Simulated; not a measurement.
# Ir2Ga2Ba, r2SCAN0: a self-consistent calculation at fixed positions

Program: an electronic-structure code (development build), plane waves with its own PAW datasets. The cell is a known structure type with other elements put in, at an estimated volume. It was generated, and needn't be a real material.

## Input

Lengths are in Å, energies in eV and positions fractional. Keys for the starting density, mixing and convergence are left out.

```yaml
crystal:
  lattice:
    - [0.0, 4.32803492, 0.0]
    - [4.32803492, 0.0, 0.0]
    - [2.16401746, 2.16401746, -6.27317674]
  atoms:
    - { symbol: Ir, position: [0.75, 0.25, 0.5], spin: 1.0 }
    - { symbol: Ir, position: [0.25, 0.75, 0.5], spin: 1.0 }
    - { symbol: Ga, position: [0.375, 0.375, 0.25] }
    - { symbol: Ga, position: [0.625, 0.625, 0.75] }
    - { symbol: Ba, position: [0.0, 0.0, 0.0] }
kpoints:
  mp_grid: { grid: [3, 3, 2], shift: [0, 0, 0] }
magnetization:
  spin_polarized: true
scf:
  occupations: { method: methfessel_paxton, width: 0.0311 }
hamiltonian:
  pseudopotentials: { kind: paw }
  xc: r2scan0
basis:
  ecutwfc: 500
```

## Result

The hybrid ran on the mesh above. Its free energy and density were then corrected to a 5×5×3 mesh, by adding the change that an r2SCAN run showed between the two meshes.

- Free energy: -37433.8422 eV per cell, -7486.7684 eV per atom (its zero depends on the PAW datasets)
- Valence electrons: 70
- k-points at the start of the run: 8
- Spin: collinear
- Total spin moment of the cell: about 0.6 μB

Electrons near each atom are the smooth valence density's integral over a sphere (radii in Å: Ir 1.40, Ga 1.40, Ba 1.40). The spheres may overlap, only waves up to 11 Å⁻¹ are summed, and the values aren't ionic charges. The spin moments are the program's own, from other spheres that don't overlap.

| Atom | Electrons | Spin moment, μB |
|---|---|---|
| Ir 1 | 15.74 | 0.18 |
| Ir 2 | 15.74 | 0.18 |
| Ga 3 | 12.03 | 0.02 |
| Ga 4 | 12.03 | 0.02 |
| Ba 5 | 7.31 | 0.01 |

Long-wave Fourier components of the smooth valence density, as its integral over the cell times exp(-iG·r), in electrons:

| h k l | d, Å | Re | Im |
|---|---|---|---|
| 0 0 1 | 6.273 | -22.6 | 0.00 |
| 0 1 0 | 4.091 | -9.50 | 0.00 |
| 0 1 1 | 4.091 | -9.51 | 0.00 |
| 1 0 0 | 4.091 | -9.50 | 0.00 |
| 1 0 1 | 4.091 | -9.51 | 0.00 |
| 0 0 2 | 3.137 | 5.69 | 0.00 |
| 1 1 1 | 3.060 | 1.64 | 0.00 |
| 1 -1 0 | 3.060 | 1.61 | 0.00 |
| 0 1 2 | 3.007 | 16.2 | 0.00 |
| 0 1 -1 | 3.007 | 16.2 | 0.00 |
| 1 0 2 | 3.007 | 16.2 | 0.00 |
| 1 0 -1 | 3.007 | 16.2 | 0.00 |
| 1 1 0 | 2.751 | 21.0 | 0.00 |
| 1 1 2 | 2.751 | 21.0 | 0.00 |

This state isn't known to be the ground state.
